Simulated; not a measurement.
# Ba4NIn2, a composed functional: a self-consistent calculation at fixed positions

Program: an electronic-structure code (development build), plane waves with its own PAW datasets. The cell is a known structure type with other elements put in, at an estimated volume. It was generated, and needn't be a real material.

## Input

Lengths are in Å, energies in eV and positions fractional. Keys for the starting density, mixing and convergence are left out.

```yaml
crystal:
  lattice:
    - [0.0, 5.143795, 0.0]
    - [5.143795, 0.0, 0.0]
    - [2.571898, 2.571898, -9.02175]
  atoms:
    - { symbol: Ba, position: [0.32751, 0.32751, 0.34498] }
    - { symbol: Ba, position: [0.67249, 0.67249, 0.65502] }
    - { symbol: "N", position: [0.5, 0.5, 0.0] }
    - { symbol: In, position: [0.1368, 0.1368, 0.7264] }
    - { symbol: In, position: [0.8632, 0.8632, 0.2736] }
    - { symbol: Ba, position: [0.5, 0.0, 0.0] }
    - { symbol: Ba, position: [0.0, 0.5, 0.0] }
kpoints:
  mp_grid: { grid: [4, 4, 2], shift: [0.0, 0.0, 0.5] }
magnetization:
  spin_polarized: false
scf:
  occupations: { method: cold, width: 0.0409 }
  lower_state_search: "off"
hamiltonian:
  pseudopotentials: { kind: paw }
  xc: { exchange: { b88: 0.82, pbe: 0.18 }, correlation: lyp }
basis:
  ecutwfc: 420
```

## Result

- Free energy: -35463.5825 eV per cell, -5066.2261 eV per atom (its zero depends on the PAW datasets)
- Energy extrapolated to zero smearing: -35463.5832 eV per cell
- Valence electrons: 71
- k-points at the start of the run: 10
- Spin: not polarised

Electrons near each atom are the smooth valence density's integral over a sphere (radii in Å: Ba 1.40, N 1.02, In 1.40). The spheres may overlap, only waves up to 11 Å⁻¹ are summed, and the values aren't ionic charges.

| Atom | Electrons |
|---|---|
| Ba 1 | 7.36 |
| Ba 2 | 7.36 |
| N 3 | 4.70 |
| In 4 | 11.53 |
| In 5 | 11.53 |
| Ba 6 | 7.51 |
| Ba 7 | 7.51 |

Long-wave Fourier components of the smooth valence density, as its integral over the cell times exp(-iG·r), in electrons:

| h k l | d, Å | Re | Im |
|---|---|---|---|
| 0 0 1 | 9.022 | 9.00 | 0.00 |
| 0 1 0 | 4.947 | 3.12 | 0.00 |
| 1 0 0 | 4.947 | 3.12 | 0.00 |
| 0 1 1 | 4.947 | 3.12 | 0.00 |
| 1 0 1 | 4.947 | 3.12 | 0.00 |
| 0 0 2 | 4.511 | -7.20 | 0.00 |
| 0 1 -1 | 3.909 | -9.91 | 0.00 |
| 1 0 -1 | 3.909 | -9.91 | 0.00 |
| 0 1 2 | 3.909 | -9.90 | 0.00 |
| 1 0 2 | 3.909 | -9.90 | 0.00 |
| 1 -1 0 | 3.637 | 21.6 | 0.00 |
| 1 1 1 | 3.637 | 21.6 | 0.00 |
| 1 -1 1 | 3.373 | -11.6 | 0.00 |
| 1 -1 -1 | 3.373 | -11.6 | 0.00 |

This state isn't known to be the ground state.
